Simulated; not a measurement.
# Si2CoCuEr2, a composed functional +U: a self-consistent calculation at fixed positions

Program: an electronic-structure code (development build), plane waves with its own PAW datasets. The cell is a crystal's, with a point defect. It was generated, and needn't be a real material.

## Input

Lengths are in Å, energies in eV and positions fractional. Keys for the starting density, mixing and convergence are left out.

```yaml
crystal:
  lattice:
    - [4.129814, -0.064613, -0.012036]
    - [-2.120863, 3.562444, 0.032549]
    - [-0.021276, 0.054156, 7.260664]
  atoms:
    - { symbol: Si, position: [0.313231, 0.668271, 0.758676] }
    - { symbol: Si, position: [0.683364, 0.348968, 0.243576] }
    - { symbol: Co, position: [0.344286, 0.660664, 0.248175] }
    - { symbol: Cu, position: [0.669036, 0.332094, 0.740236] }
    - { symbol: Er, position: [0.993113, 0.999419, 0.996715] }
    - { symbol: Er, position: [0.96612, 0.000626, 0.503002] }
kpoints:
  mp_grid: { grid: [5, 5, 3], shift: [0.5, 0.5, 0.5] }
magnetization:
  spin_polarized: false
scf:
  occupations: { method: fermi_dirac }
hamiltonian:
  pseudopotentials: { kind: paw }
  xc: { exchange: { slater: 0.34, rpw86: 0.66 }, correlation: lyp }
  hubbard:
    projectors: all-electron-ortho-atomic
    sites:
      - { species: Co, l: d, u_eff: 2.43 }
      - { species: Er, l: f, u_eff: 2.82 }
basis:
  ecutwfc: 420
```

## Result

- Free energy: -37016.1076 eV per cell, -6169.3513 eV per atom (its zero depends on the PAW datasets)
- Energy extrapolated to zero smearing: -37016.0043 eV per cell
- Valence electrons: 88
- k-points at the start of the run: 38
- Spin: not polarised

Electrons near each atom are the smooth valence density's integral over a sphere (radii in Å: Si 1.40, Co 1.39, Cu 1.40, Er 1.40). The spheres may overlap, only waves up to 11 Å⁻¹ are summed, and the values aren't ionic charges.

| Atom | Electrons |
|---|---|
| Si 1 | 3.58 |
| Si 2 | 3.53 |
| Co 3 | 16.89 |
| Cu 4 | 18.92 |
| Er 5 | 20.15 |
| Er 6 | 20.11 |

Eigenvalues of the Hubbard occupation matrices (for one spin):

- Co 3 3d: 0.78 0.78 0.79 0.83 0.84
- Er 5 4f: 0.01 0.95 0.96 0.97 0.99 0.99 0.99
- Er 6 4f: 0.01 0.95 0.96 0.97 0.99 0.99 0.99

Long-wave Fourier components of the smooth valence density, as its integral over the cell times exp(-iG·r), in electrons:

| h k l | d, Å | Re | Im |
|---|---|---|---|
| 0 0 1 | 7.260 | -0.61 | 2.72 |
| 0 0 2 | 3.630 | -0.47 | -2.14 |
| 1 -1 0 | 3.613 | 16.4 | 3.29 |
| 0 1 0 | 3.529 | 15.3 | -1.82 |
| 1 0 0 | 3.515 | 15.2 | 6.27 |
| 1 -1 -1 | 3.251 | -21.9 | 0.31 |
| 1 -1 1 | 3.219 | 23.2 | -3.79 |
| 0 1 1 | 3.192 | 22.2 | 1.38 |
| 1 0 1 | 3.167 | -20.9 | -2.85 |
| 1 0 -1 | 3.161 | 22.2 | -4.11 |
| 0 1 -1 | 3.155 | -21.5 | 0.76 |
| 1 -1 -2 | 2.577 | 39.4 | 3.21 |
| 0 1 2 | 2.549 | 37.9 | 2.79 |
| 1 -1 2 | 2.545 | 36.6 | 5.18 |

This state isn't known to be the ground state.
